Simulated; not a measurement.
# I2Ge2Al2, r2SCAN: a self-consistent calculation at fixed positions

Program: an electronic-structure code (development build), plane waves with its own PAW datasets. The cell is a known structure type with other elements put in, at an estimated volume, with no exact symmetry. It was generated, and needn't be a real material.

## Input

Lengths are in Å, energies in eV and positions fractional. Keys for the starting density, mixing and convergence are left out.

```yaml
crystal:
  lattice:
    - [4.73847162, -0.01052632, 0.01312923]
    - [-0.01052632, 4.72373397, -0.02580586]
    - [0.02341808, -0.04602739, 8.36184894]
  atoms:
    - { symbol: I, position: [0.238969, 0.293545, 0.610734] }
    - { symbol: I, position: [0.738876, 0.765065, 0.385185] }
    - { symbol: Ge, position: [0.238955, 0.270694, 0.21918] }
    - { symbol: Ge, position: [0.766885, 0.771737, 0.783146] }
    - { symbol: Al, position: [0.739594, 0.241644, 0.01071] }
    - { symbol: Al, position: [0.252262, 0.75839, 0.988096] }
kpoints:
  mp_grid: { grid: [4, 4, 2], shift: [0.0, 0.5, 0.5] }
magnetization:
  spin_polarized: false
scf:
  occupations: { method: fermi_dirac }
  lower_state_search: "off"
hamiltonian:
  pseudopotentials: { kind: paw }
  xc: r2scan
basis:
  ecutwfc: 500
```

## Result

- Free energy: -24739.7986 eV per cell, -4123.2998 eV per atom (its zero depends on the PAW datasets)
- Energy extrapolated to zero smearing: -24739.7099 eV per cell
- Valence electrons: 68
- k-points at the start of the run: 16
- Spin: not polarised

Electrons near each atom are the smooth valence density's integral over a sphere (radii in Å: I 1.40, Ge 1.40, Al 1.40). The spheres may overlap, only waves up to 11 Å⁻¹ are summed, and the values aren't ionic charges.

| Atom | Electrons |
|---|---|
| I 1 | 14.98 |
| I 2 | 14.99 |
| Ge 3 | 12.45 |
| Ge 4 | 12.47 |
| Al 5 | 1.62 |
| Al 6 | 1.63 |

Long-wave Fourier components of the smooth valence density, as its integral over the cell times exp(-iG·r), in electrons:

| h k l | d, Å | Re | Im |
|---|---|---|---|
| 0 0 1 | 8.361 | -13.9 | -0.32 |
| 1 0 0 | 4.738 | 1.93 | -0.03 |
| 0 1 0 | 4.723 | -2.13 | 0.44 |
| 0 0 2 | 4.181 | -14.3 | 0.42 |
| 1 0 1 | 4.132 | -4.83 | 1.90 |
| 0 1 -1 | 4.132 | 7.57 | 0.11 |
| 1 0 -1 | 4.113 | 5.43 | -1.18 |
| 0 1 1 | 4.093 | -3.82 | -0.01 |
| 1 -1 0 | 3.353 | 40.1 | 7.80 |
| 1 1 0 | 3.338 | -40.5 | 5.59 |
| 0 1 -2 | 3.148 | 27.9 | -5.21 |
| 1 0 2 | 3.144 | -29.9 | -1.65 |
| 1 0 -2 | 3.126 | 26.6 | 0.86 |
| 1 -1 1 | 3.124 | -11.8 | -3.90 |

This state isn't known to be the ground state.
